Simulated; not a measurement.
# Ge2K2O2, a composed functional: a self-consistent calculation at fixed positions

Program: an electronic-structure code (development build), plane waves with its own PAW datasets. The cell is a known structure type with other elements put in, then strained and with its atoms displaced. It was generated, and needn't be a real material.

## Input

Lengths are in Å, energies in eV and positions fractional. Keys for the starting density, mixing and convergence are left out.

```yaml
crystal:
  lattice:
    - [-0.041263, 3.483085, -0.030342]
    - [5.98555, -1.814873, 0.101647]
    - [1.573906, 0.030159, -5.684807]
  atoms:
    - { symbol: Ge, position: [0.357981, 0.719928, 0.85774] }
    - { symbol: Ge, position: [0.670248, 0.322886, 0.111234] }
    - { symbol: K, position: [0.145724, 0.263466, 0.646459] }
    - { symbol: K, position: [0.747966, 0.742441, 0.397065] }
    - { symbol: O, position: [0.727718, 0.438565, 0.760388] }
    - { symbol: O, position: [0.25392, 0.513197, 0.216159] }
kpoints:
  mp_grid: { grid: [5, 3, 3], shift: [0.5, 0.0, 0.5] }
magnetization:
  spin_polarized: false
scf:
  occupations: { method: fermi_dirac }
  lower_state_search: "off"
hamiltonian:
  pseudopotentials: { kind: paw }
  xc: { exchange: pbe, correlation: pbe }
basis:
  ecutwfc: 420
```

## Result

- Free energy: -12798.2853 eV per cell, -2133.0475 eV per atom (its zero depends on the PAW datasets)
- Energy extrapolated to zero smearing: -12798.2427 eV per cell
- Valence electrons: 58
- k-points at the start of the run: 23
- Spin: not polarised

Electrons near each atom are the smooth valence density's integral over a sphere (radii in Å: Ge 1.40, K 1.40, O 0.95). The spheres may overlap, only waves up to 11 Å⁻¹ are summed, and the values aren't ionic charges.

| Atom | Electrons |
|---|---|
| Ge 1 | 12.59 |
| Ge 2 | 12.76 |
| K 3 | 8.13 |
| K 4 | 7.97 |
| O 5 | 5.64 |
| O 6 | 5.57 |

Long-wave Fourier components of the smooth valence density, as its integral over the cell times exp(-iG·r), in electrons:

| h k l | d, Å | Re | Im |
|---|---|---|---|
| 0 1 0 | 5.770 | -19.5 | -0.52 |
| 0 0 1 | 5.706 | 8.37 | 3.34 |
| 0 1 1 | 4.695 | -9.73 | -0.52 |
| 0 1 -1 | 3.625 | -1.54 | -3.25 |
| 1 -1 0 | 3.359 | -4.15 | 3.02 |
| 1 0 0 | 3.308 | -8.68 | 2.19 |
| 1 0 1 | 2.979 | -0.52 | -0.11 |
| 1 -1 -1 | 2.970 | -9.57 | -0.66 |
| 0 2 1 | 2.885 | 0.73 | -1.71 |
| 0 2 0 | 2.885 | -16.9 | 6.67 |
| 0 1 2 | 2.861 | -18.4 | 4.30 |
| 0 0 2 | 2.853 | -8.96 | -1.37 |
| 1 -1 1 | 2.825 | -18.6 | -4.72 |
| 1 0 -1 | 2.758 | -16.8 | -0.57 |

This state isn't known to be the ground state.
